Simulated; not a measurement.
# Se4Mn4S, r2SCAN: a self-consistent calculation at fixed positions

Program: an electronic-structure code (development build), plane waves with its own PAW datasets. The cell is a crystal's, with a point defect. It was generated, and needn't be a real material.

## Input

Lengths are in Å, energies in eV and positions fractional. Keys for the starting density, mixing and convergence are left out.

```yaml
crystal:
  lattice:
    - [-2.62109, 5.400998, 2.651678]
    - [2.733939, -2.716914, 5.449037]
    - [2.742325, 2.753953, 0.014327]
  atoms:
    - { symbol: Se, position: [0.263421, 0.389888, 0.814738] }
    - { symbol: Se, position: [0.244286, 0.906598, 0.411079] }
    - { symbol: Se, position: [0.797359, 0.098551, 0.627389] }
    - { symbol: Se, position: [0.764332, 0.643238, 0.10047] }
    - { symbol: Mn, position: [0.983406, 0.982197, 0.933858] }
    - { symbol: Mn, position: [0.041478, 0.482454, 0.506527] }
    - { symbol: Mn, position: [0.516841, 0.752249, 0.74316] }
    - { symbol: Mn, position: [0.495561, 0.24721, 0.272043] }
    - { symbol: S, position: [0.8789, 0.293761, 0.041592] }
kpoints:
  mp_grid: { grid: [3, 3, 5], shift: [0.5, 0.5, 0.5] }
magnetization:
  spin_polarized: false
scf:
  occupations: { method: fermi_dirac }
  lower_state_search: "off"
hamiltonian:
  pseudopotentials: { kind: paw }
  xc: r2scan
basis:
  ecutwfc: 500
```

## Result

- Free energy: -38425.0548 eV per cell, -4269.4505 eV per atom (its zero depends on the PAW datasets)
- Energy extrapolated to zero smearing: -38424.7547 eV per cell
- Valence electrons: 130
- k-points at the start of the run: 23
- Spin: not polarised

Electrons near each atom are the smooth valence density's integral over a sphere (radii in Å: Se 1.40, Mn 1.40, S 1.32). The spheres may overlap, only waves up to 11 Å⁻¹ are summed, and the values aren't ionic charges.

| Atom | Electrons |
|---|---|
| Se 1 | 15.29 |
| Se 2 | 15.11 |
| Se 3 | 15.50 |
| Se 4 | 15.13 |
| Mn 5 | 14.89 |
| Mn 6 | 14.49 |
| Mn 7 | 14.07 |
| Mn 8 | 14.25 |
| S 9 | 5.92 |

Long-wave Fourier components of the smooth valence density, as its integral over the cell times exp(-iG·r), in electrons:

| h k l | d, Å | Re | Im |
|---|---|---|---|
| 0 1 0 | 6.568 | 2.83 | -3.01 |
| 1 0 0 | 6.155 | 7.90 | 1.70 |
| 1 -1 0 | 4.953 | 6.49 | 8.36 |
| 1 1 0 | 4.138 | -0.72 | 1.93 |
| 1 0 1 | 3.714 | 3.72 | 19.0 |
| 0 0 1 | 3.698 | -4.02 | 10.8 |
| 0 1 1 | 3.305 | -6.63 | 6.07 |
| 1 -1 1 | 3.303 | -11.5 | 4.73 |
| 0 2 0 | 3.284 | 4.78 | 6.21 |
| 1 1 1 | 3.167 | -2.61 | 4.05 |
| 0 1 -1 | 3.145 | -0.95 | 2.52 |
| 1 -2 0 | 3.139 | -0.69 | -10.8 |
| 2 0 0 | 3.077 | -1.45 | 7.27 |
| 2 -1 0 | 2.999 | -8.01 | 10.9 |

This state isn't known to be the ground state.
